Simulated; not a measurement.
# Pt2In2, PBE: a self-consistent calculation at fixed positions

Program: an electronic-structure code (development build), plane waves with its own PAW datasets. The cell is a known structure type with other elements put in, at an estimated volume. It was generated, and needn't be a real material.

## Input

Lengths are in Å, energies in eV and positions fractional. Keys for the starting density, mixing and convergence are left out.

```yaml
crystal:
  lattice:
    - [4.36156, 0.0, 0.0]
    - [0.0, 4.36156, 0.0]
    - [0.0, 0.0, 4.236994]
  atoms:
    - { symbol: Pt, position: [0.0, 0.5, 0.3855] }
    - { symbol: Pt, position: [0.5, 0.0, 0.6145] }
    - { symbol: In, position: [0.0, 0.0, 0.0] }
    - { symbol: In, position: [0.5, 0.5, 0.0] }
kpoints:
  mp_grid: { grid: [4, 4, 4], shift: [0.0, 0.0, 0.0] }
magnetization:
  spin_polarized: false
scf:
  occupations: { method: fermi_dirac }
  lower_state_search: "off"
hamiltonian:
  pseudopotentials: { kind: paw }
  xc: pbe
basis:
  ecutwfc: 420
```

## Result

- Free energy: -36242.7671 eV per cell, -9060.6918 eV per atom (its zero depends on the PAW datasets)
- Energy extrapolated to zero smearing: -36242.7276 eV per cell
- Valence electrons: 62
- k-points at the start of the run: 18
- Spin: not polarised

Electrons near each atom are the smooth valence density's integral over a sphere (radii in Å: Pt 1.40, In 1.40). The spheres may overlap, only waves up to 11 Å⁻¹ are summed, and the values aren't ionic charges.

| Atom | Electrons |
|---|---|
| Pt 1 | 16.89 |
| Pt 2 | 16.89 |
| In 3 | 11.56 |
| In 4 | 11.56 |

Long-wave Fourier components of the smooth valence density, as its integral over the cell times exp(-iG·r), in electrons:

| h k l | d, Å | Re | Im |
|---|---|---|---|
| 0 0 1 | 4.237 | -1.60 | 0.00 |
| 1 1 0 | 3.084 | -6.84 | 0.00 |
| 1 -1 0 | 3.084 | -6.84 | 0.00 |
| 0 1 1 | 3.039 | 0.00 | 14.6 |
| 0 1 -1 | 3.039 | 0.00 | -14.6 |
| 1 0 1 | 3.039 | 0.00 | -14.6 |
| 1 0 -1 | 3.039 | 0.00 | 14.6 |
| 1 1 1 | 2.494 | 25.8 | 0.00 |
| 1 1 -1 | 2.494 | 25.8 | 0.00 |
| 1 -1 1 | 2.494 | 25.8 | 0.00 |
| 1 -1 -1 | 2.494 | 25.8 | 0.00 |
| 0 2 0 | 2.181 | 25.4 | 0.00 |
| 2 0 0 | 2.181 | 25.4 | 0.00 |
| 0 0 2 | 2.119 | 11.9 | 0.00 |

This state isn't known to be the ground state.
